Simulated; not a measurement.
# SrNiO3, r2SCANh: a self-consistent calculation at fixed positions

Program: an electronic-structure code (development build), plane waves with its own PAW datasets. The cell is a known structure type with other elements put in, at an estimated volume. It was generated, and needn't be a real material.

## Input

Lengths are in Å, energies in eV and positions fractional. Keys for the starting density, mixing and convergence are left out.

```yaml
crystal:
  lattice:
    - [3.83770736, 0.0, 0.0]
    - [0.0, 3.83770736, 0.0]
    - [0.0, 0.0, 3.83770736]
  atoms:
    - { symbol: Sr, position: [0.0, 0.0, 0.0] }
    - { symbol: Ni, position: [0.5, 0.5, 0.5], spin: 1.4 }
    - { symbol: O, position: [0.5, 0.5, 0.0] }
    - { symbol: O, position: [0.0, 0.5, 0.5] }
    - { symbol: O, position: [0.5, 0.0, 0.5] }
  symmetry: { detect: false, time_reversal: true }
kpoints:
  mp_grid: { grid: [3, 3, 3], shift: [0, 0, 0] }
magnetization:
  spin_polarized: true
scf:
  occupations: { method: fermi_dirac }
hamiltonian:
  pseudopotentials: { kind: paw }
  xc: r2scanh
basis:
  ecutwfc: 500
```

## Result

The hybrid ran on the mesh above. Its free energy and density were then corrected to a 5×5×5 mesh, by adding the change that an r2SCAN run showed between the two meshes.

- Free energy: -11105.2023 eV per cell, -2221.0405 eV per atom (its zero depends on the PAW datasets)
- Valence electrons: 46
- k-points at the start of the run: 14
- Spin: collinear
- Total spin moment of the cell: about 0.0 μB

Electrons near each atom are the smooth valence density's integral over a sphere (radii in Å: Sr 1.40, Ni 1.38, O 0.95). The spheres may overlap, only waves up to 11 Å⁻¹ are summed, and the values aren't ionic charges. The spin moments are the program's own, from other spheres that don't overlap.

| Atom | Electrons | Spin moment, μB |
|---|---|---|
| Sr 1 | 7.99 | 0.01 |
| Ni 2 | 18.55 | 1.06 |
| O 3 | 5.66 | -0.35 |
| O 4 | 5.65 | -0.37 |
| O 5 | 5.66 | -0.35 |

Long-wave Fourier components of the smooth valence density, as its integral over the cell times exp(-iG·r), in electrons:

| h k l | d, Å | Re | Im |
|---|---|---|---|
| 0 0 1 | 3.838 | -13.8 | 0.00 |
| 0 1 0 | 3.838 | -13.8 | 0.00 |
| 1 0 0 | 3.838 | -13.8 | 0.00 |
| 0 1 1 | 2.714 | 12.6 | 0.00 |
| 0 1 -1 | 2.714 | 12.6 | 0.00 |
| 1 0 1 | 2.714 | 12.6 | 0.00 |
| 1 0 -1 | 2.714 | 12.6 | 0.00 |
| 1 1 0 | 2.714 | 12.6 | 0.00 |
| 1 -1 0 | 2.714 | 12.6 | 0.00 |
| 1 1 1 | 2.216 | 1.94 | 0.00 |
| 1 1 -1 | 2.216 | 1.94 | 0.00 |
| 1 -1 1 | 2.216 | 1.94 | 0.00 |
| 1 -1 -1 | 2.216 | 1.94 | 0.00 |
| 0 0 2 | 1.919 | 20.5 | 0.00 |

This state isn't known to be the ground state.
